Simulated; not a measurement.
# K2NaAlF6, r2SCAN: a self-consistent calculation at fixed positions

Program: an electronic-structure code (development build), plane waves with its own PAW datasets. The cell is strained, with displaced atoms. It was generated, and needn't be a real material.

## Input

Lengths are in Å, energies in eV and positions fractional. Keys for the starting density, mixing and convergence are left out.

```yaml
crystal:
  lattice:
    - [0.045341, 3.865781, 3.89188]
    - [4.148759, -0.036813, 3.974033]
    - [4.10241, 3.901585, 0.009537]
  atoms:
    - { symbol: K, position: [0.256614, 0.267906, 0.247493] }
    - { symbol: K, position: [0.753385, 0.737702, 0.737778] }
    - { symbol: Na, position: [0.500521, 0.493395, 0.498538] }
    - { symbol: Al, position: [0.004867, 0.982879, 0.029327] }
    - { symbol: F, position: [0.76339, 0.22245, 0.224584] }
    - { symbol: F, position: [0.230688, 0.792838, 0.221368] }
    - { symbol: F, position: [0.250243, 0.768633, 0.755783] }
    - { symbol: F, position: [0.766765, 0.21889, 0.787803] }
    - { symbol: F, position: [0.217227, 0.220085, 0.783162] }
    - { symbol: F, position: [0.77951, 0.753995, 0.250937] }
kpoints:
  mp_grid: { grid: [4, 4, 4], shift: [0.5, 0.5, 0.5] }
magnetization:
  spin_polarized: false
scf:
  occupations: { method: fermi_dirac, width: 0.0243 }
  lower_state_search: "off"
hamiltonian:
  pseudopotentials: { kind: paw }
  xc: r2scan
basis:
  ecutwfc: 500
```

## Result

- Free energy: -9989.2130 eV per cell, -998.9213 eV per atom (its zero depends on the PAW datasets)
- Energy extrapolated to zero smearing: -9989.2130 eV per cell
- Valence electrons: 72
- k-points at the start of the run: 32
- Spin: not polarised

Electrons near each atom are the smooth valence density's integral over a sphere (radii in Å: K 1.40, Na 1.40, Al 1.40, F 0.96). The spheres may overlap, only waves up to 11 Å⁻¹ are summed, and the values aren't ionic charges.

| Atom | Electrons |
|---|---|
| K 1 | 7.86 |
| K 2 | 7.86 |
| Na 3 | 8.69 |
| Al 4 | 5.14 |
| F 5 | 6.82 |
| F 6 | 6.86 |
| F 7 | 6.77 |
| F 8 | 6.79 |
| F 9 | 6.82 |
| F 10 | 6.82 |

Long-wave Fourier components of the smooth valence density, as the integral over the cell of the density times exp(-iG·r), in electrons:

| h k l | d, Å | Re | Im |
|---|---|---|---|
| 0 1 0 | 4.653 | -1.48 | -0.15 |
| 1 1 1 | 4.594 | 1.71 | -0.42 |
| 0 0 1 | 4.584 | -1.63 | -0.36 |
| 1 0 0 | 4.526 | -2.08 | 0.02 |
| 0 1 1 | 4.102 | 8.75 | -2.32 |
| 1 1 0 | 3.927 | 8.80 | -0.67 |
| 1 0 1 | 3.902 | 8.77 | -1.06 |
| 1 2 1 | 2.870 | 6.49 | -2.10 |
| 1 1 2 | 2.827 | 6.36 | -0.89 |
| 1 -1 0 | 2.827 | 6.35 | -0.93 |
| 1 0 -1 | 2.805 | 6.16 | -0.46 |
| 0 1 -1 | 2.794 | 6.88 | -2.54 |
| 2 1 1 | 2.742 | 6.19 | 0.51 |
| 0 2 1 | 2.472 | -4.28 | -1.17 |

This state isn't known to be the ground state.
